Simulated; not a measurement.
# In2O6B2, r2SCAN: a self-consistent calculation at fixed positions

Program: an electronic-structure code (development build), plane waves with its own PAW datasets. The cell matches entry 2010257 of the Crystallography Open Database, at 0.998 times its volume per atom.

## Input

Lengths are in Å, energies in eV and positions fractional. Keys for the starting density, mixing and convergence are left out.

```yaml
crystal:
  lattice:
    - [2.409165, 4.172792, 0.0]
    - [-2.409165, 4.172792, 0.0]
    - [-2.409165, 1.390927, 5.142404]
  atoms:
    - { symbol: In, position: [0.0, 0.0, 0.0] }
    - { symbol: In, position: [0.5, 0.0, 0.5] }
    - { symbol: O, position: [0.9638, 0.7862, 0.75] }
    - { symbol: O, position: [0.25, 0.2138, 0.75] }
    - { symbol: O, position: [0.5362, 0.5, 0.75] }
    - { symbol: O, position: [0.0362, 0.2138, 0.25] }
    - { symbol: O, position: [0.75, 0.7862, 0.25] }
    - { symbol: O, position: [0.4638, 0.5, 0.25] }
    - { symbol: B, position: [0.25, 0.5, 0.75] }
    - { symbol: B, position: [0.75, 0.5, 0.25] }
kpoints:
  mp_grid: { grid: [5, 5, 4], shift: [0.0, 0.5, 0.5] }
magnetization:
  spin_polarized: false
scf:
  occupations: { method: fermi_dirac }
  lower_state_search: "off"
hamiltonian:
  pseudopotentials: { kind: paw }
  xc: r2scan
basis:
  ecutwfc: 500
```

## Result

- Free energy: -14955.4986 eV per cell, -1495.5499 eV per atom (its zero depends on the PAW datasets)
- Energy extrapolated to zero smearing: -14955.4986 eV per cell
- Valence electrons: 68
- k-points at the start of the run: 30
- Spin: not polarised

Electrons near each atom are the smooth valence density's integral over a sphere (radii in Å: In 1.40, O 0.95, B 1.15). The spheres may overlap, only waves up to 11 Å⁻¹ are summed, and the values aren't ionic charges.

| Atom | Electrons |
|---|---|
| In 1 | 11.58 |
| In 2 | 11.58 |
| O 3 | 5.93 |
| O 4 | 5.93 |
| O 5 | 5.93 |
| O 6 | 5.93 |
| O 7 | 5.93 |
| O 8 | 5.93 |
| B 9 | 5.29 |
| B 10 | 5.29 |

Long-wave Fourier components of the smooth valence density, as its integral over the cell times exp(-iG·r), in electrons:

| h k l | d, Å | Re | Im |
|---|---|---|---|
| 0 1 0 | 3.670 | 8.80 | 0.00 |
| 1 0 -1 | 3.670 | 8.80 | 0.00 |
| 1 1 1 | 3.670 | 8.80 | 0.00 |
| 1 0 1 | 2.832 | 21.1 | 0.00 |
| 0 1 2 | 2.832 | 21.1 | 0.00 |
| 1 1 -1 | 2.832 | 21.1 | 0.00 |
| 0 0 2 | 2.571 | -13.1 | 0.00 |
| 1 2 1 | 2.409 | 3.37 | 0.00 |
| 1 -1 -1 | 2.409 | 3.37 | 0.00 |
| 2 1 0 | 2.409 | 3.37 | 0.00 |
| 1 2 0 | 2.182 | -16.4 | 0.00 |
| 1 2 2 | 2.182 | 16.4 | 0.00 |
| 1 -1 0 | 2.182 | 16.4 | 0.00 |
| 1 -1 -2 | 2.182 | -16.4 | 0.00 |

This state isn't known to be the ground state.
